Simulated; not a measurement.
# Na4S8Cr4, PBE: a self-consistent calculation at fixed positions

Program: an electronic-structure code (development build), plane waves with its own PAW datasets. The cell is a slab in vacuum. It was generated, and needn't be a real material.

## Input

Lengths are in Å, energies in eV and positions fractional. Keys for the starting density, mixing and convergence are left out.

```yaml
crystal:
  lattice:
    - [3.532279, 0.0, 0.0]
    - [-1.754717, 3.040563, 0.0]
    - [0.0, 0.0, 36.450302]
  atoms:
    - { symbol: Na, position: [0.475755, 0.561003, 0.025128] }
    - { symbol: Na, position: [0.116012, 0.871665, 0.203303] }
    - { symbol: Na, position: [0.795848, 0.213937, 0.382986] }
    - { symbol: Na, position: [0.450811, 0.531612, 0.558146] }
    - { symbol: S, position: [0.082377, 0.886148, 0.076398] }
    - { symbol: S, position: [0.765571, 0.207275, 0.254745] }
    - { symbol: S, position: [0.464177, 0.522336, 0.43308] }
    - { symbol: S, position: [0.0774, 0.821522, 0.611651] }
    - { symbol: S, position: [0.435573, 0.561348, 0.153722] }
    - { symbol: S, position: [0.098652, 0.847133, 0.331058] }
    - { symbol: S, position: [0.782355, 0.181552, 0.511012] }
    - { symbol: S, position: [0.40897, 0.495269, 0.682957] }
    - { symbol: Cr, position: [0.766519, 0.217429, 0.114936] }
    - { symbol: Cr, position: [0.462862, 0.545138, 0.293773] }
    - { symbol: Cr, position: [0.100427, 0.829708, 0.470695] }
    - { symbol: Cr, position: [0.769445, 0.1703, 0.647351] }
kpoints:
  mp_grid: { grid: [6, 6, 1], shift: [0.0, 0.0, 0.0] }
magnetization:
  spin_polarized: false
scf:
  occupations: { method: fermi_dirac }
  lower_state_search: "off"
hamiltonian:
  pseudopotentials: { kind: paw }
  xc: pbe
basis:
  ecutwfc: 420
```

## Result

- Free energy: -26681.9064 eV per cell, -1667.6192 eV per atom (its zero depends on the PAW datasets)
- Energy extrapolated to zero smearing: -26681.5097 eV per cell
- Valence electrons: 140
- k-points at the start of the run: 20
- Spin: not polarised

Electrons near each atom are the smooth valence density's integral over a sphere (radii in Å: Na 1.40, S 1.32, Cr 1.40). The spheres may overlap, only waves up to 11 Å⁻¹ are summed, and the values aren't ionic charges.

| Atom | Electrons |
|---|---|
| Na 1 | 8.30 |
| Na 2 | 8.40 |
| Na 3 | 8.38 |
| Na 4 | 8.41 |
| S 5 | 5.38 |
| S 6 | 5.36 |
| S 7 | 5.40 |
| S 8 | 5.42 |
| S 9 | 5.38 |
| S 10 | 5.40 |
| S 11 | 5.37 |
| S 12 | 5.27 |
| Cr 13 | 13.24 |
| Cr 14 | 13.28 |
| Cr 15 | 13.23 |
| Cr 16 | 13.42 |

Long-wave Fourier components of the smooth valence density, as the integral over the cell of the density times exp(-iG·r), in electrons:

| h k l | d, Å | Re | Im |
|---|---|---|---|
| 0 0 1 | 36.450 | -31.8 | -38.4 |
| 0 0 2 | 18.225 | 6.66 | -31.1 |
| 0 0 3 | 12.150 | 8.08 | -4.26 |
| 0 0 4 | 9.113 | -9.63 | -2.66 |
| 0 0 5 | 7.290 | -16.3 | -20.7 |
| 0 0 6 | 6.075 | 12.0 | 19.1 |
| 0 0 7 | 5.207 | -1.03 | -0.89 |
| 0 0 8 | 4.556 | 3.37 | -9.68 |
| 0 0 9 | 4.050 | 11.6 | 0.18 |
| 0 0 10 | 3.645 | 4.19 | 2.47 |
| 0 0 11 | 3.314 | 11.3 | -41.7 |
| 1 0 0 | 3.059 | -5.10 | 8.00 |
| 1 -1 0 | 3.049 | -0.85 | 5.81 |
| 1 0 1 | 3.049 | -7.19 | 0.48 |

This state isn't known to be the ground state. Spin polarisation was switched off, and a magnetic state may lie much lower.
